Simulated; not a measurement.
# YS, PBE: a self-consistent calculation at fixed positions

Program: an electronic-structure code (development build), plane waves with its own PAW datasets. The cell matches entry 1539528 of the Crystallography Open Database, at 0.998 times its volume per atom.

## Input

Lengths are in Å, energies in eV and positions fractional. Keys for the starting density, mixing and convergence are left out.

```yaml
crystal:
  lattice:
    - [0.0, 2.742202, 2.742202]
    - [2.742202, 0.0, 2.742202]
    - [2.742202, 2.742202, 0.0]
  atoms:
    - { symbol: "Y", position: [0.5, 0.5, 0.5] }
    - { symbol: S, position: [0.0, 0.0, 0.0] }
kpoints:
  mp_grid: { grid: [6, 6, 6], shift: [0.0, 0.0, 0.0] }
magnetization:
  spin_polarized: false
scf:
  occupations: { method: fermi_dirac }
  lower_state_search: "off"
hamiltonian:
  pseudopotentials: { kind: paw }
  xc: pbe
basis:
  ecutwfc: 420
```

## Result

- Free energy: -4754.8186 eV per cell, -2377.4093 eV per atom (its zero depends on the PAW datasets)
- Energy extrapolated to zero smearing: -4754.8101 eV per cell
- Valence electrons: 17
- k-points at the start of the run: 16
- Spin: not polarised

Electrons near each atom are the smooth valence density's integral over a sphere (radii in Å: Y 1.40, S 1.32). The spheres may overlap, only waves up to 11 Å⁻¹ are summed, and the values aren't ionic charges.

| Atom | Electrons |
|---|---|
| Y 1 | 8.99 |
| S 2 | 5.54 |

Long-wave Fourier components of the smooth valence density, as its integral over the cell times exp(-iG·r), in electrons:

| h k l | d, Å | Re | Im |
|---|---|---|---|
| 0 1 0 | 3.166 | -2.68 | 0.00 |
| 1 0 0 | 3.166 | -2.68 | 0.00 |
| 1 1 1 | 3.166 | -2.68 | 0.00 |
| 0 0 1 | 3.166 | -2.68 | 0.00 |
| 0 1 1 | 2.742 | 6.94 | 0.00 |
| 1 0 1 | 2.742 | 6.94 | 0.00 |
| 1 1 0 | 2.742 | 6.94 | 0.00 |
| 1 1 2 | 1.939 | 3.34 | 0.00 |
| 1 2 1 | 1.939 | 3.34 | 0.00 |
| 1 -1 0 | 1.939 | 3.34 | 0.00 |
| 2 1 1 | 1.939 | 3.34 | 0.00 |
| 0 1 -1 | 1.939 | 3.34 | 0.00 |
| 1 0 -1 | 1.939 | 3.34 | 0.00 |
| 2 2 1 | 1.654 | -1.62 | 0.00 |

This state isn't known to be the ground state.
